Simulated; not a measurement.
# NbNi3, a composed functional: a self-consistent calculation at fixed positions

Program: an electronic-structure code (development build), plane waves with its own PAW datasets. The cell is a slab in vacuum. It was generated, and needn't be a real material.

## Input

Lengths are in Å, energies in eV and positions fractional. Keys for the starting density, mixing and convergence are left out.

```yaml
crystal:
  lattice:
    - [4.405294, 0.0, 0.0]
    - [1.347517, -3.27763, 0.0]
    - [0.0, 0.0, 19.5714964]
  atoms:
    - { symbol: Nb, position: [0.35341, 0.889565, 0.56569494] }
    - { symbol: Ni, position: [0.157356, 0.374485, 0.47720387] }
    - { symbol: Ni, position: [0.774151, 0.198429, 0.52263311] }
    - { symbol: Ni, position: [0.555166, 0.680156, 0.43430506] }
kpoints:
  mp_grid: { grid: [5, 6, 1], shift: [0.0, 0.5, 0.0] }
magnetization:
  spin_polarized: false
scf:
  occupations: { method: methfessel_paxton, width: 0.0103 }
  lower_state_search: "off"
hamiltonian:
  pseudopotentials: { kind: paw }
  xc: { exchange: slater, correlation: vwn5 }
efield:
  axis: 3
  dipole_correction: true
  amplitude: -0.01
basis:
  ecutwfc: 420
```

## Result

- Free energy: -21758.2149 eV per cell, -5439.5537 eV per atom (its zero depends on the PAW datasets)
- Energy extrapolated to zero smearing: -21758.2149 eV per cell
- Valence electrons: 67
- k-points at the start of the run: 15
- Spin: not polarised

Electrons near each atom are the smooth valence density's integral over a sphere (radii in Å: Nb 1.40, Ni 1.38). The spheres may overlap, only waves up to 11 Å⁻¹ are summed, and the values aren't ionic charges.

| Atom | Electrons |
|---|---|
| Nb 1 | 11.22 |
| Ni 2 | 17.74 |
| Ni 3 | 17.83 |
| Ni 4 | 17.33 |

Long-wave Fourier components of the smooth valence density, as the integral over the cell of the density times exp(-iG·r), in electrons:

| h k l | d, Å | Re | Im |
|---|---|---|---|
| 0 0 1 | 19.572 | -63.5 | -2.09 |
| 0 0 2 | 9.786 | 53.6 | 4.00 |
| 0 0 3 | 6.524 | -39.9 | -5.46 |
| 0 0 4 | 4.893 | 25.1 | 6.09 |
| 1 0 0 | 4.074 | -8.88 | 0.65 |
| 1 0 1 | 3.989 | 8.04 | 1.99 |
| 1 0 -1 | 3.989 | 6.55 | -3.56 |
| 0 0 5 | 3.914 | -11.8 | -5.64 |
| 1 0 2 | 3.761 | -3.68 | -3.84 |
| 1 0 -2 | 3.761 | -2.23 | 6.08 |
| 1 0 3 | 3.456 | -3.66 | 4.57 |
| 1 0 -3 | 3.456 | -2.48 | -7.54 |
| 0 1 0 | 3.278 | -5.83 | -6.13 |
| 0 0 6 | 3.262 | 1.62 | 4.11 |

This state isn't known to be the ground state. Spin polarisation was switched off, and a magnetic state may lie much lower.
